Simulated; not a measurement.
# S2Cr, PBE: a self-consistent calculation at fixed positions

Program: an electronic-structure code (development build), plane waves with its own PAW datasets. The cell is a known structure type with other elements put in, at an estimated volume. It was generated, and needn't be a real material.

## Input

Lengths are in Å, energies in eV and positions fractional. Keys for the starting density, mixing and convergence are left out.

```yaml
crystal:
  lattice:
    - [0.0, 2.514262, 2.514262]
    - [2.514262, 0.0, 2.514262]
    - [2.514262, 2.514262, 0.0]
  atoms:
    - { symbol: S, position: [0.25, 0.25, 0.25] }
    - { symbol: S, position: [0.75, 0.75, 0.75] }
    - { symbol: Cr, position: [0.0, 0.0, 0.0] }
kpoints:
  mp_grid: { grid: [6, 6, 6], shift: [0.0, 0.0, 0.0] }
magnetization:
  spin_polarized: false
scf:
  occupations: { method: fermi_dirac }
  lower_state_search: "off"
hamiltonian:
  pseudopotentials: { kind: paw }
  xc: pbe
basis:
  ecutwfc: 420
```

## Result

- Free energy: -5179.3359 eV per cell, -1726.4453 eV per atom (its zero depends on the PAW datasets)
- Energy extrapolated to zero smearing: -5179.2887 eV per cell
- Valence electrons: 26
- k-points at the start of the run: 16
- Spin: not polarised

Electrons near each atom are the smooth valence density's integral over a sphere (radii in Å: S 1.32, Cr 1.40). The spheres may overlap, only waves up to 11 Å⁻¹ are summed, and the values aren't ionic charges.

| Atom | Electrons |
|---|---|
| S 1 | 6.17 |
| S 2 | 6.17 |
| Cr 3 | 15.48 |

Long-wave Fourier components of the smooth valence density, as the integral over the cell of the density times exp(-iG·r), in electrons:

| h k l | d, Å | Re | Im |
|---|---|---|---|
| 0 0 1 | 2.903 | 9.35 | 0.00 |
| 0 1 0 | 2.903 | 9.35 | 0.00 |
| 1 0 0 | 2.903 | 9.35 | 0.00 |
| 1 1 1 | 2.903 | 9.35 | 0.00 |
| 0 1 1 | 2.514 | 4.67 | 0.00 |
| 1 0 1 | 2.514 | 4.67 | 0.00 |
| 1 1 0 | 2.514 | 4.67 | 0.00 |
| 0 1 -1 | 1.778 | 6.59 | 0.00 |
| 1 0 -1 | 1.778 | 6.59 | 0.00 |
| 1 1 2 | 1.778 | 6.59 | 0.00 |
| 1 2 1 | 1.778 | 6.59 | 0.00 |
| 1 -1 0 | 1.778 | 6.59 | 0.00 |
| 2 1 1 | 1.778 | 6.59 | 0.00 |
| 0 1 2 | 1.516 | 4.43 | 0.00 |

This state isn't known to be the ground state. Spin polarisation was switched off, and a magnetic state may lie much lower.
